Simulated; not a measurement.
# NdPd, PBE +U: a self-consistent calculation at fixed positions

Program: an electronic-structure code (development build), plane waves with its own PAW datasets. The cell is a known structure type with other elements put in, then strained and with its atoms displaced. It was generated, and needn't be a real material.

## Input

Lengths are in Å, energies in eV and positions fractional. Keys for the starting density, mixing and convergence are left out.

```yaml
crystal:
  lattice:
    - [3.49271, 0.018296, 0.011943]
    - [0.018296, 3.58496, -0.040224]
    - [0.011943, -0.040224, 3.533596]
  atoms:
    - { symbol: Nd, position: [0.529055, 0.534776, 0.502038], spin: 3, spin_axis: [-0.97725, 0.15338, -0.1465] }
    - { symbol: Pd, position: [0.960823, 0.015547, 0.998163], spin: 1, spin_axis: [0.59319, 0.47781, 0.64794] }
kpoints:
  mp_grid: { grid: [5, 5, 5], shift: [0.5, 0.5, 0.5] }
magnetization:
  noncollinear: true
  spin_orbit: false
scf:
  occupations: { method: gaussian, width: 0.0103 }
hamiltonian:
  pseudopotentials: { kind: paw }
  xc: pbe
  hubbard:
    projectors: all-electron-ortho-atomic
    sites:
      - { species: Nd, l: f, u_eff: 2.41 }
      - { species: Pd, l: d, u_eff: 2.04 }
basis:
  ecutwfc: 420
```

## Result

- Free energy: -14304.0205 eV per cell, -7152.0103 eV per atom (its zero depends on the PAW datasets)
- Energy extrapolated to zero smearing: -14304.0205 eV per cell
- Valence electrons: 32
- k-points at the start of the run: 125
- Spin: spinor wavefunctions
- Total spin moment of the cell: about (-3.3, 0.5, -0.5) μB

Electrons near each atom are the smooth valence density's integral over a sphere (radii in Å: Nd 1.40, Pd 1.40). The spheres may overlap, only waves up to 11 Å⁻¹ are summed, and the values aren't ionic charges. The spin moments are the program's own, under a smooth weight round each atom that overlaps its neighbours', so an atom can show some of a neighbour's spin and they needn't add up to the total.

| Atom | Electrons | Spin moment (x, y, z), μB |
|---|---|---|
| Nd 1 | 11.57 | -2.90, 0.45, -0.44 |
| Pd 2 | 17.40 | -0.01, 0.00, 0.00 |

Eigenvalues of the Hubbard occupation matrices (spin and orbital together):

- Nd 1 4f: 0.01 0.01 0.01 0.01 0.01 0.01 0.01 0.03 0.04 0.04 0.06 0.99 0.99 1.00
- Pd 2 4d: 0.92 0.93 0.93 0.93 0.93 0.94 0.94 0.94 0.94 0.94

Long-wave Fourier components of the smooth valence density, as its integral over the cell times exp(-iG·r), in electrons:

| h k l | d, Å | Re | Im |
|---|---|---|---|
| 0 1 0 | 3.584 | 5.45 | 0.43 |
| 0 0 1 | 3.533 | 5.32 | 0.25 |
| 1 0 0 | 3.493 | 5.04 | 4.61 |
| 0 1 -1 | 2.545 | 15.0 | -2.15 |
| 1 1 0 | 2.514 | 14.4 | -0.49 |
| 1 0 1 | 2.492 | 14.4 | 1.54 |
| 1 -1 0 | 2.488 | 14.2 | 3.49 |
| 0 1 1 | 2.488 | 14.6 | -1.98 |
| 1 0 -1 | 2.475 | 14.3 | 1.44 |
| 1 1 -1 | 2.059 | 4.37 | 2.36 |
| 1 -1 1 | 2.054 | 3.71 | 2.57 |
| 1 1 1 | 2.038 | 4.34 | 2.56 |
| 1 -1 -1 | 2.015 | 3.72 | 2.26 |
| 0 2 0 | 1.792 | 8.07 | -2.13 |

This state isn't known to be the ground state. An open f shell has many self-consistent states, and a run often ends in a higher one.
